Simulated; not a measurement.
# S, PBE: a self-consistent calculation at fixed positions

Program: an electronic-structure code (development build), plane waves with its own PAW datasets. The system is an isolated atom, molecule or cluster in a periodic box.

## Input

Lengths are in Å, energies in eV and positions fractional. Keys for the starting density, mixing and convergence are left out.

```yaml
crystal:
  lattice:
    - [7.097065, 0.0, 0.0]
    - [0.0, 9.366073, 0.0]
    - [0.0, 0.0, 6.718917]
  atoms:
    - { symbol: S, position: [0.428533, 0.67117, 0.886883] }
kpoints:
  mp_grid: { grid: [1, 1, 1], shift: [0.0, 0.0, 0.0] }
magnetization:
  spin_polarized: false
scf:
  occupations: { method: fermi_dirac }
  lower_state_search: "off"
hamiltonian:
  pseudopotentials: { kind: paw }
  xc: pbe
basis:
  ecutwfc: 420
```

## Result

- Free energy: -898.3318 eV per cell, -898.3318 eV per atom (its zero depends on the PAW datasets)
- Energy extrapolated to zero smearing: -898.1408 eV per cell
- Valence electrons: 6
- k-points at the start of the run: 1
- Spin: not polarised

Electrons near each atom are the smooth valence density's integral over a sphere (radii in Å: S 1.32). The spheres may overlap, only waves up to 11 Å⁻¹ are summed, and the values aren't ionic charges.

| Atom | Electrons |
|---|---|
| S 1 | 4.70 |

Long-wave Fourier components of the smooth valence density, as its integral over the cell times exp(-iG·r), in electrons:

| h k l | d, Å | Re | Im |
|---|---|---|---|
| 0 1 0 | 9.366 | -2.59 | 4.80 |
| 1 0 0 | 7.097 | -4.59 | -2.21 |
| 0 0 1 | 6.719 | 3.79 | 3.26 |
| 1 1 0 | 5.657 | 3.76 | -2.72 |
| 1 -1 0 | 5.657 | 0.21 | 4.64 |
| 0 1 1 | 5.459 | -4.26 | 1.63 |
| 0 1 -1 | 5.459 | 0.97 | 4.45 |
| 1 0 1 | 4.879 | -1.70 | -3.91 |
| 1 0 -1 | 4.879 | -4.12 | 1.10 |
| 0 2 0 | 4.683 | -2.27 | -3.46 |
| 1 1 1 | 4.327 | 3.88 | 0.33 |
| 1 1 -1 | 4.327 | 0.90 | -3.79 |
| 1 -1 1 | 4.327 | -2.40 | 3.07 |
| 1 -1 -1 | 4.327 | 2.67 | 2.83 |

This state isn't known to be the ground state.
